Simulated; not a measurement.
# NiMn, a composed functional: a self-consistent calculation at fixed positions

Program: an electronic-structure code (development build), plane waves with its own PAW datasets. The cell is strained, with displaced atoms. It was generated, and needn't be a real material.

## Input

Lengths are in Å, energies in eV and positions fractional. Keys for the starting density, mixing and convergence are left out.

```yaml
crystal:
  lattice:
    - [2.646057, -0.037372, -0.070134]
    - [-0.037372, 2.584433, 0.044121]
    - [-0.09378, 0.058997, 3.48822]
  atoms:
    - { symbol: Ni, position: [0.539755, 0.537541, 0.518326] }
    - { symbol: Mn, position: [0.987373, 0.016461, 0.001404] }
kpoints:
  mp_grid: { grid: [5, 5, 4], shift: [0, 0, 0] }
magnetization:
  spin_polarized: false
scf:
  occupations: { method: fermi_dirac }
hamiltonian:
  pseudopotentials: { kind: paw }
  xc:
    exchange: pbe
    correlation: pbe
    exx: { coeff: 0.225, omega: 0.196 }
basis:
  ecutwfc: 420
```

## Result

The hybrid ran on the mesh above. Its free energy and density were then corrected to a 7×7×5 mesh, by adding the change that a PBE run showed between the two meshes.

- Free energy: -9733.0983 eV per cell, -4866.5491 eV per atom (its zero depends on the PAW datasets)
- Valence electrons: 33
- k-points at the start of the run: 51
- Spin: not polarised

Electrons near each atom are the smooth valence density's integral over a sphere (radii in Å: Ni 1.38, Mn 1.40). The spheres may overlap, only waves up to 11 Å⁻¹ are summed, and the values aren't ionic charges.

| Atom | Electrons |
|---|---|
| Ni 1 | 17.98 |
| Mn 2 | 14.69 |

Long-wave Fourier components of the smooth valence density, as the integral over the cell of the density times exp(-iG·r), in electrons:

| h k l | d, Å | Re | Im |
|---|---|---|---|
| 0 0 1 | 3.483 | -3.19 | 1.58 |
| 1 0 0 | 2.643 | -2.90 | 3.93 |
| 0 1 0 | 2.583 | -2.97 | 1.99 |
| 1 0 -1 | 2.161 | 19.0 | -0.79 |
| 0 1 1 | 2.108 | 18.0 | -4.64 |
| 1 0 1 | 2.054 | 17.6 | -3.29 |
| 0 1 -1 | 2.043 | 18.1 | -2.00 |
| 1 -1 0 | 1.873 | 16.6 | 1.11 |
| 1 1 0 | 1.822 | 15.2 | -4.66 |
| 0 0 2 | 1.742 | 15.4 | -2.23 |
| 1 -1 -1 | 1.693 | -2.89 | 0.27 |
| 1 1 -1 | 1.623 | -2.19 | 3.02 |
| 1 -1 1 | 1.609 | -2.87 | 2.06 |
| 1 1 1 | 1.606 | -1.29 | 4.61 |

This state isn't known to be the ground state. Spin polarisation was switched off, and a magnetic state may lie much lower.
